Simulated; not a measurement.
# Ba4Ge2Si2N2, PBEsol: a self-consistent calculation at fixed positions

Program: an electronic-structure code (development build), plane waves with its own PAW datasets. The cell is a known structure type with other elements put in, at an estimated volume. It was generated, and needn't be a real material.

## Input

Lengths are in Å, energies in eV and positions fractional. Keys for the starting density, mixing and convergence are left out.

```yaml
crystal:
  lattice:
    - [7.308406, 0.0, 0.0]
    - [0.0, 4.244501, 0.0]
    - [-3.037036, 0.0, 8.885646]
  atoms:
    - { symbol: Ba, position: [0.7962, 0.25, 0.0384] }
    - { symbol: Ba, position: [0.2038, 0.75, 0.9616] }
    - { symbol: Ba, position: [0.8108, 0.25, 0.6173] }
    - { symbol: Ba, position: [0.1892, 0.75, 0.3827] }
    - { symbol: Ge, position: [0.3403, 0.25, 0.7034] }
    - { symbol: Ge, position: [0.6597, 0.75, 0.2966] }
    - { symbol: Si, position: [0.4609, 0.25, 0.2464] }
    - { symbol: Si, position: [0.5391, 0.75, 0.7536] }
    - { symbol: "N", position: [0.185, 0.25, 0.174] }
    - { symbol: "N", position: [0.815, 0.75, 0.826] }
kpoints:
  mp_grid: { grid: [3, 4, 2], shift: [0.0, 0.0, 0.5] }
magnetization:
  spin_polarized: false
scf:
  occupations: { method: gaussian, width: 0.0185 }
  lower_state_search: "off"
hamiltonian:
  pseudopotentials: { kind: paw }
  xc: pbesol
basis:
  ecutwfc: 420
```

## Result

- Free energy: -33963.8240 eV per cell, -3396.3824 eV per atom (its zero depends on the PAW datasets)
- Energy extrapolated to zero smearing: -33963.8228 eV per cell
- Valence electrons: 86
- k-points at the start of the run: 9
- Spin: not polarised

Electrons near each atom are the smooth valence density's integral over a sphere (radii in Å: Ba 1.40, Ge 1.40, Si 1.40, N 1.02). The spheres may overlap, only waves up to 11 Å⁻¹ are summed, and the values aren't ionic charges.

| Atom | Electrons |
|---|---|
| Ba 1 | 7.39 |
| Ba 2 | 7.39 |
| Ba 3 | 7.38 |
| Ba 4 | 7.38 |
| Ge 5 | 12.88 |
| Ge 6 | 12.88 |
| Si 7 | 3.44 |
| Si 8 | 3.44 |
| N 9 | 4.69 |
| N 10 | 4.69 |

Long-wave Fourier components of the smooth valence density, as its integral over the cell times exp(-iG·r), in electrons:

| h k l | d, Å | Re | Im |
|---|---|---|---|
| 0 0 1 | 8.886 | 0.95 | 0.00 |
| 1 0 0 | 6.916 | -6.02 | 0.00 |
| 1 0 -1 | 6.587 | 0.24 | 0.00 |
| 1 0 1 | 4.762 | 11.3 | 0.00 |
| 1 0 -2 | 4.449 | 17.5 | 0.00 |
| 0 0 2 | 4.443 | -17.3 | 0.00 |
| 0 1 1 | 3.830 | 14.5 | 0.00 |
| 0 1 -1 | 3.830 | -14.5 | 0.00 |
| 2 0 -1 | 3.645 | 23.2 | 0.00 |
| 1 1 0 | 3.618 | -8.78 | 0.00 |
| 1 -1 0 | 3.618 | 8.78 | 0.00 |
| 1 1 -1 | 3.568 | 13.2 | 0.00 |
| 1 -1 -1 | 3.568 | -13.2 | 0.00 |
| 2 0 0 | 3.458 | -25.0 | 0.00 |

This state isn't known to be the ground state.
